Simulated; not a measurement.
# Y2S2O8, r2SCAN: a self-consistent calculation at fixed positions

Program: an electronic-structure code (development build), plane waves with its own PAW datasets. The cell is a known structure type with other elements put in, then strained and with its atoms displaced. It was generated, and needn't be a real material.

## Input

Lengths are in Å, energies in eV and positions fractional. Keys for the starting density, mixing and convergence are left out.

```yaml
crystal:
  lattice:
    - [-3.407644, 3.653258, 3.22191]
    - [3.47404, -3.656289, 3.300899]
    - [3.442861, 3.691505, -3.225358]
  atoms:
    - { symbol: "Y", position: [0.9667, 0.956937, 0.966482] }
    - { symbol: "Y", position: [0.724804, 0.241748, 0.496582] }
    - { symbol: S, position: [0.528869, 0.491287, 0.983084] }
    - { symbol: S, position: [0.259605, 0.746429, 0.516115] }
    - { symbol: O, position: [0.51809, 0.344208, 0.193266] }
    - { symbol: O, position: [0.102041, 0.403945, 0.368438] }
    - { symbol: O, position: [0.160054, 0.346829, 0.820356] }
    - { symbol: O, position: [0.139626, 0.772363, 0.721043] }
    - { symbol: O, position: [0.231241, 0.915824, 0.292833] }
    - { symbol: O, position: [0.648682, 0.482359, 0.820335] }
    - { symbol: O, position: [0.61032, 0.900952, 0.684174] }
    - { symbol: O, position: [0.692129, 0.806943, 0.186154] }
kpoints:
  mp_grid: { grid: [4, 4, 4], shift: [0.5, 0.5, 0.5] }
magnetization:
  spin_polarized: false
scf:
  occupations: { method: fermi_dirac }
  lower_state_search: "off"
hamiltonian:
  pseudopotentials: { kind: paw }
  xc: r2scan
basis:
  ecutwfc: 500
```

## Result

- Free energy: -14080.1451 eV per cell, -1173.3454 eV per atom (its zero depends on the PAW datasets)
- Energy extrapolated to zero smearing: -14080.0934 eV per cell
- Valence electrons: 82
- k-points at the start of the run: 32
- Spin: not polarised

Electrons near each atom are the smooth valence density's integral over a sphere (radii in Å: Y 1.40, S 1.32, O 0.95). The spheres may overlap, only waves up to 11 Å⁻¹ are summed, and the values aren't ionic charges.

| Atom | Electrons |
|---|---|
| Y 1 | 8.83 |
| Y 2 | 8.68 |
| S 3 | 8.52 |
| S 4 | 7.01 |
| O 5 | 5.65 |
| O 6 | 5.77 |
| O 7 | 5.59 |
| O 8 | 5.89 |
| O 9 | 5.62 |
| O 10 | 6.22 |
| O 11 | 5.75 |
| O 12 | 5.88 |

Long-wave Fourier components of the smooth valence density, as its integral over the cell times exp(-iG·r), in electrons:

| h k l | d, Å | Re | Im |
|---|---|---|---|
| 0 0 1 | 5.060 | 0.12 | 2.89 |
| 1 -1 0 | 5.010 | 2.35 | -1.42 |
| 0 1 -1 | 4.879 | 2.64 | 4.74 |
| 1 0 0 | 4.874 | -1.06 | 1.64 |
| 0 1 0 | 4.795 | -0.26 | 1.90 |
| 1 0 -1 | 4.695 | 1.21 | 0.17 |
| 1 -1 1 | 3.672 | 21.9 | -5.40 |
| 1 -1 -1 | 3.458 | 27.0 | -2.43 |
| 1 1 -1 | 3.261 | 2.12 | -0.41 |
| 1 0 1 | 2.924 | -1.29 | 5.43 |
| 1 -2 1 | 2.907 | -9.34 | -2.80 |
| 0 1 -2 | 2.903 | -6.75 | 0.91 |
| 2 -1 0 | 2.882 | -3.87 | 11.4 |
| 0 1 1 | 2.850 | -3.58 | 0.42 |

This state isn't known to be the ground state.
